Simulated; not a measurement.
# C4Re8, BLYP: a self-consistent calculation at fixed positions

Program: an electronic-structure code (development build), plane waves with its own PAW datasets. The cell is a known structure type with other elements put in, at an estimated volume. It was generated, and needn't be a real material.

## Input

Lengths are in Å, energies in eV and positions fractional. Keys for the starting density, mixing and convergence are left out.

```yaml
crystal:
  lattice:
    - [9.34365406, 0.0, 0.0]
    - [0.0, 5.15576124, 0.0]
    - [0.0, 0.0, 2.73515964]
  atoms:
    - { symbol: C, position: [0.11, 0.395, 0.25] }
    - { symbol: C, position: [0.89, 0.605, 0.75] }
    - { symbol: C, position: [0.61, 0.105, 0.75] }
    - { symbol: C, position: [0.39, 0.895, 0.25] }
    - { symbol: Re, position: [0.0655, 0.8295, 0.25] }
    - { symbol: Re, position: [0.9345, 0.1705, 0.75] }
    - { symbol: Re, position: [0.5655, 0.6705, 0.75] }
    - { symbol: Re, position: [0.4345, 0.3295, 0.25] }
    - { symbol: Re, position: [0.715, 0.352, 0.25] }
    - { symbol: Re, position: [0.285, 0.648, 0.75] }
    - { symbol: Re, position: [0.215, 0.148, 0.75] }
    - { symbol: Re, position: [0.785, 0.852, 0.25] }
kpoints:
  mp_grid: { grid: [2, 4, 7], shift: [0.0, 0.5, 0.5] }
magnetization:
  spin_polarized: false
scf:
  occupations: { method: cold, width: 0.2027 }
  lower_state_search: "off"
hamiltonian:
  pseudopotentials: { kind: paw }
  xc: blyp
basis:
  ecutwfc: 420
```

## Result

- Free energy: -88136.2936 eV per cell, -7344.6911 eV per atom (its zero depends on the PAW datasets)
- Energy extrapolated to zero smearing: -88136.2918 eV per cell
- Valence electrons: 136
- k-points at the start of the run: 16
- Spin: not polarised

Electrons near each atom are the smooth valence density's integral over a sphere (radii in Å: C 1.06, Re 1.40). The spheres may overlap, only waves up to 11 Å⁻¹ are summed, and the values aren't ionic charges.

| Atom | Electrons |
|---|---|
| C 1 | 3.89 |
| C 2 | 3.89 |
| C 3 | 3.89 |
| C 4 | 3.89 |
| Re 5 | 14.41 |
| Re 6 | 14.41 |
| Re 7 | 14.41 |
| Re 8 | 14.41 |
| Re 9 | 14.53 |
| Re 10 | 14.53 |
| Re 11 | 14.53 |
| Re 12 | 14.53 |

Long-wave Fourier components of the smooth valence density, as its integral over the cell times exp(-iG·r), in electrons:

| h k l | d, Å | Re | Im |
|---|---|---|---|
| 2 0 0 | 4.672 | -7.91 | 0.00 |
| 1 1 0 | 4.514 | 18.2 | 0.00 |
| 1 -1 0 | 4.514 | 18.2 | 0.00 |
| 2 1 0 | 3.462 | 4.98 | 0.00 |
| 2 -1 0 | 3.462 | -4.98 | 0.00 |
| 3 1 0 | 2.666 | -3.05 | 0.00 |
| 3 -1 0 | 2.666 | -3.05 | 0.00 |
| 1 0 1 | 2.625 | 11.3 | 0.00 |
| 1 0 -1 | 2.625 | -11.3 | 0.00 |
| 0 2 0 | 2.578 | -20.7 | 0.00 |
| 1 2 0 | 2.485 | -10.9 | 0.00 |
| 1 -2 0 | 2.485 | 10.9 | 0.00 |
| 1 1 1 | 2.339 | 20.3 | 0.00 |
| 1 1 -1 | 2.339 | -20.3 | 0.00 |

This state isn't known to be the ground state.
